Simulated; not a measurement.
# Ru2Sn8Mg2, r2SCAN: a self-consistent calculation at fixed positions

Program: an electronic-structure code (development build), plane waves with its own PAW datasets. The cell is a slab in vacuum. It was generated, and needn't be a real material.

## Input

Lengths are in Å, energies in eV and positions fractional. Keys for the starting density, mixing and convergence are left out.

```yaml
crystal:
  lattice:
    - [7.071696, 0.0, 0.0]
    - [-1.189629, -7.071594, 0.0]
    - [0.0, 0.0, 21.05438781]
  atoms:
    - { symbol: Ru, position: [0.313112, 0.712862, 0.40699476] }
    - { symbol: Ru, position: [0.749592, 0.227187, 0.41250673] }
    - { symbol: Sn, position: [0.149651, 0.296175, 0.58700745] }
    - { symbol: Sn, position: [0.819212, 0.990823, 0.53049932] }
    - { symbol: Sn, position: [0.210677, 0.388696, 0.4605922] }
    - { symbol: Sn, position: [0.477513, 0.684432, 0.52852116] }
    - { symbol: Sn, position: [0.064289, 0.706303, 0.53159617] }
    - { symbol: Sn, position: [0.427429, 0.037646, 0.59628368] }
    - { symbol: Sn, position: [0.765996, 0.403181, 0.5294729] }
    - { symbol: Sn, position: [0.443322, 0.071224, 0.4488285] }
    - { symbol: Mg, position: [0.035568, 0.94196, 0.40371632] }
    - { symbol: Mg, position: [0.547374, 0.426854, 0.41956651] }
kpoints:
  mp_grid: { grid: [3, 3, 1], shift: [0.0, 0.5, 0.0] }
magnetization:
  spin_polarized: false
scf:
  occupations: { method: fermi_dirac }
  lower_state_search: "off"
hamiltonian:
  pseudopotentials: { kind: paw }
  xc: r2scan
efield:
  axis: 3
  dipole_correction: true
basis:
  ecutwfc: 500
```

## Result

- Free energy: -63933.2976 eV per cell, -5327.7748 eV per atom (its zero depends on the PAW datasets)
- Energy extrapolated to zero smearing: -63933.1801 eV per cell
- Valence electrons: 164
- k-points at the start of the run: 5
- Spin: not polarised

Electrons near each atom are the smooth valence density's integral over a sphere (radii in Å: Ru 1.40, Sn 1.40, Mg 1.40). The spheres may overlap, only waves up to 11 Å⁻¹ are summed, and the values aren't ionic charges.

| Atom | Electrons |
|---|---|
| Ru 1 | 15.02 |
| Ru 2 | 15.25 |
| Sn 3 | 12.20 |
| Sn 4 | 12.22 |
| Sn 5 | 12.47 |
| Sn 6 | 12.28 |
| Sn 7 | 12.26 |
| Sn 8 | 12.14 |
| Sn 9 | 12.29 |
| Sn 10 | 12.50 |
| Mg 11 | 8.77 |
| Mg 12 | 9.59 |

Long-wave Fourier components of the smooth valence density, as the integral over the cell of the density times exp(-iG·r), in electrons:

| h k l | d, Å | Re | Im |
|---|---|---|---|
| 0 0 1 | 21.054 | -147 | -9.76 |
| 0 0 2 | 10.527 | 104 | 15.4 |
| 0 1 0 | 7.072 | 3.07 | -12.4 |
| 0 0 3 | 7.018 | -48.9 | -14.5 |
| 1 0 0 | 6.974 | -12.4 | -13.1 |
| 0 1 1 | 6.704 | 0.08 | 12.7 |
| 0 1 -1 | 6.704 | -2.12 | 7.44 |
| 1 0 1 | 6.620 | 11.7 | 14.1 |
| 1 0 -1 | 6.620 | 9.39 | 6.16 |
| 0 1 2 | 5.870 | -3.77 | -7.85 |
| 0 1 -2 | 5.870 | -4.34 | -0.09 |
| 1 0 2 | 5.814 | -6.12 | -10.6 |
| 1 0 -2 | 5.814 | -5.20 | 5.52 |
| 1 -1 0 | 5.437 | -22.3 | 6.56 |

This state isn't known to be the ground state.
